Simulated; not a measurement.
# Pt4Sb8, r2SCAN: a self-consistent calculation at fixed positions

Program: an electronic-structure code (development build), plane waves with its own PAW datasets. The cell is strained, with displaced atoms. It was generated, and needn't be a real material.

## Input

Lengths are in Å, energies in eV and positions fractional. Keys for the starting density, mixing and convergence are left out.

```yaml
crystal:
  lattice:
    - [6.36868, -0.005762, 0.00524]
    - [-0.005762, 6.393564, 0.005664]
    - [0.00524, 0.005664, 6.331474]
  atoms:
    - { symbol: Pt, position: [0.001747, 0.016524, 0.00145] }
    - { symbol: Pt, position: [0.507363, 0.992935, 0.498725] }
    - { symbol: Pt, position: [0.509734, 0.494418, 0.001582] }
    - { symbol: Pt, position: [0.999839, 0.513064, 0.500042] }
    - { symbol: Sb, position: [0.374053, 0.370926, 0.375688] }
    - { symbol: Sb, position: [0.124846, 0.634134, 0.899917] }
    - { symbol: Sb, position: [0.881461, 0.104946, 0.623855] }
    - { symbol: Sb, position: [0.620416, 0.880958, 0.126556] }
    - { symbol: Sb, position: [0.633492, 0.615887, 0.643679] }
    - { symbol: Sb, position: [0.878665, 0.388883, 0.126275] }
    - { symbol: Sb, position: [0.112779, 0.885293, 0.372076] }
    - { symbol: Sb, position: [0.374732, 0.111591, 0.867424] }
kpoints:
  mp_grid: { grid: [3, 3, 3], shift: [0.5, 0.5, 0.0] }
magnetization:
  spin_polarized: false
scf:
  occupations: { method: gaussian, width: 0.0169 }
  lower_state_search: "off"
hamiltonian:
  pseudopotentials: { kind: paw }
  xc: r2scan
basis:
  ecutwfc: 500
```

## Result

- Free energy: -102145.2777 eV per cell, -8512.1065 eV per atom (its zero depends on the PAW datasets)
- Energy extrapolated to zero smearing: -102145.2777 eV per cell
- Valence electrons: 192
- k-points at the start of the run: 14
- Spin: not polarised

Electrons near each atom are the smooth valence density's integral over a sphere (radii in Å: Pt 1.40, Sb 1.40). The spheres may overlap, only waves up to 11 Å⁻¹ are summed, and the values aren't ionic charges.

| Atom | Electrons |
|---|---|
| Pt 1 | 17.35 |
| Pt 2 | 17.29 |
| Pt 3 | 17.31 |
| Pt 4 | 17.22 |
| Sb 5 | 13.22 |
| Sb 6 | 13.27 |
| Sb 7 | 13.32 |
| Sb 8 | 13.28 |
| Sb 9 | 13.29 |
| Sb 10 | 13.34 |
| Sb 11 | 13.34 |
| Sb 12 | 13.29 |

Long-wave Fourier components of the smooth valence density, as its integral over the cell times exp(-iG·r), in electrons:

| h k l | d, Å | Re | Im |
|---|---|---|---|
| 0 1 0 | 6.394 | 2.16 | 1.44 |
| 1 0 0 | 6.369 | 1.60 | 1.84 |
| 0 0 1 | 6.332 | 1.86 | -0.89 |
| 1 -1 0 | 4.516 | 1.74 | -2.86 |
| 1 1 0 | 4.508 | -0.98 | -0.54 |
| 0 1 1 | 4.503 | -2.88 | 0.50 |
| 0 1 -1 | 4.495 | -1.43 | -1.78 |
| 1 0 1 | 4.494 | -1.67 | -2.48 |
| 1 0 -1 | 4.486 | 0.74 | 0.97 |
| 1 -1 -1 | 3.677 | 17.4 | -2.02 |
| 1 -1 1 | 3.676 | 19.5 | 1.81 |
| 1 1 1 | 3.676 | 24.4 | -3.06 |
| 1 1 -1 | 3.668 | 20.1 | -4.71 |
| 0 2 0 | 3.197 | 52.6 | -2.17 |

This state isn't known to be the ground state.
